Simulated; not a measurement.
# Ga8Ni16Hf8, PBE: a self-consistent calculation at fixed positions

Program: an electronic-structure code (development build), plane waves with its own PAW datasets. The cell is a slab in vacuum. It was generated, and needn't be a real material.

## Input

Lengths are in Å, energies in eV and positions fractional. Keys for the starting density, mixing and convergence are left out.

```yaml
crystal:
  lattice:
    - [4.328353, 0.0, 0.0]
    - [2.16969, -3.596201, 0.0]
    - [0.0, 0.0, 44.37177536]
  atoms:
    - { symbol: Ga, position: [0.057294, 0.028908, 0.19156322] }
    - { symbol: Ga, position: [0.368484, 0.319707, 0.27167043] }
    - { symbol: Ga, position: [0.707124, 0.657681, 0.35043375] }
    - { symbol: Ga, position: [0.98065, 0.979849, 0.43448451] }
    - { symbol: Ga, position: [0.328247, 0.28283, 0.51237167] }
    - { symbol: Ga, position: [0.588156, 0.621605, 0.59303305] }
    - { symbol: Ga, position: [0.974745, 0.903716, 0.67131762] }
    - { symbol: Ga, position: [0.340143, 0.180541, 0.74978691] }
    - { symbol: Ni, position: [0.366439, 0.41283, 0.20879484] }
    - { symbol: Ni, position: [0.710178, 0.659158, 0.29174744] }
    - { symbol: Ni, position: [0.045073, 0.964317, 0.36788483] }
    - { symbol: Ni, position: [0.293884, 0.320906, 0.44904868] }
    - { symbol: Ni, position: [0.629717, 0.672437, 0.52885339] }
    - { symbol: Ni, position: [0.981205, 0.921978, 0.60889281] }
    - { symbol: Ni, position: [0.296253, 0.230213, 0.68971264] }
    - { symbol: Ni, position: [0.666844, 0.511207, 0.77216615] }
    - { symbol: Ni, position: [0.021029, 0.005784, 0.25348639] }
    - { symbol: Ni, position: [0.342807, 0.323322, 0.32910945] }
    - { symbol: Ni, position: [0.665886, 0.599154, 0.41286787] }
    - { symbol: Ni, position: [0.006891, 0.943178, 0.49332927] }
    - { symbol: Ni, position: [0.302996, 0.2662, 0.5711156] }
    - { symbol: Ni, position: [0.648769, 0.588038, 0.64930866] }
    - { symbol: Ni, position: [0.975421, 0.889516, 0.7302039] }
    - { symbol: Ni, position: [0.301099, 0.204716, 0.80843678] }
    - { symbol: Hf, position: [0.696859, 0.716257, 0.23085548] }
    - { symbol: Hf, position: [0.035957, 0.022688, 0.31087626] }
    - { symbol: Hf, position: [0.342442, 0.295744, 0.39010562] }
    - { symbol: Hf, position: [0.67157, 0.616169, 0.47225748] }
    - { symbol: Hf, position: [0.010292, 0.917734, 0.55008448] }
    - { symbol: Hf, position: [0.317228, 0.258752, 0.63114411] }
    - { symbol: Hf, position: [0.605143, 0.568982, 0.71268927] }
    - { symbol: Hf, position: [0.968942, 0.827361, 0.79021631] }
kpoints:
  mp_grid: { grid: [5, 5, 1], shift: [0.0, 0.0, 0.0] }
magnetization:
  spin_polarized: false
scf:
  occupations: { method: fermi_dirac, width: 0.1103 }
  lower_state_search: "off"
hamiltonian:
  pseudopotentials: { kind: paw }
  xc: pbe
efield:
  axis: 3
  dipole_correction: true
  amplitude: 0.262
basis:
  ecutwfc: 420
```

## Result

- Free energy: -249482.3282 eV per cell, -7796.3228 eV per atom (its zero depends on the PAW datasets)
- Energy extrapolated to zero smearing: -249481.8754 eV per cell
- Valence electrons: 600
- k-points at the start of the run: 13
- Spin: not polarised

Electrons near each atom are the smooth valence density's integral over a sphere (radii in Å: Ga 1.40, Ni 1.38, Hf 1.40). The spheres may overlap, only waves up to 11 Å⁻¹ are summed, and the values aren't ionic charges.

| Atom | Electrons |
|---|---|
| Ga 1 | 11.97 |
| Ga 2 | 12.43 |
| Ga 3 | 12.41 |
| Ga 4 | 12.39 |
| Ga 5 | 12.46 |
| Ga 6 | 12.42 |
| Ga 7 | 12.35 |
| Ga 8 | 12.40 |
| Ni 9 | 17.75 |
| Ni 10 | 17.98 |
| Ni 11 | 17.94 |
| Ni 12 | 17.92 |
| Ni 13 | 18.01 |
| Ni 14 | 17.92 |
| Ni 15 | 17.91 |
| Ni 16 | 17.89 |
| Ni 17 | 17.94 |
| Ni 18 | 18.00 |
| Ni 19 | 17.84 |
| Ni 20 | 18.02 |
| Ni 21 | 17.92 |
| Ni 22 | 17.94 |
| Ni 23 | 18.00 |
| Ni 24 | 17.59 |
| Hf 25 | 24.11 |
| Hf 26 | 24.37 |
| Hf 27 | 24.17 |
| Hf 28 | 24.26 |
| Hf 29 | 24.29 |
| Hf 30 | 24.28 |
| Hf 31 | 24.25 |
| Hf 32 | 24.16 |

Long-wave Fourier components of the smooth valence density, as its integral over the cell times exp(-iG·r), in electrons:

| h k l | d, Å | Re | Im |
|---|---|---|---|
| 0 0 1 | 44.372 | -270 | 6.91 |
| 0 0 2 | 22.186 | -115 | 4.77 |
| 0 0 3 | 14.791 | 24.6 | -0.52 |
| 0 0 4 | 11.093 | 76.9 | -12.4 |
| 0 0 5 | 8.874 | 30.4 | -0.21 |
| 0 0 6 | 7.395 | -20.3 | 9.42 |
| 0 0 7 | 6.339 | -46.0 | 1.35 |
| 0 0 8 | 5.546 | -15.0 | 1.01 |
| 0 0 9 | 4.930 | 23.9 | -1.83 |
| 0 0 10 | 4.437 | 38.5 | -18.4 |
| 0 0 11 | 4.034 | 6.87 | 7.94 |
| 1 1 0 | 3.711 | -2.72 | 1.04 |
| 1 0 0 | 3.706 | 8.64 | -18.8 |
| 1 1 1 | 3.698 | -9.68 | -0.85 |

This state isn't known to be the ground state.
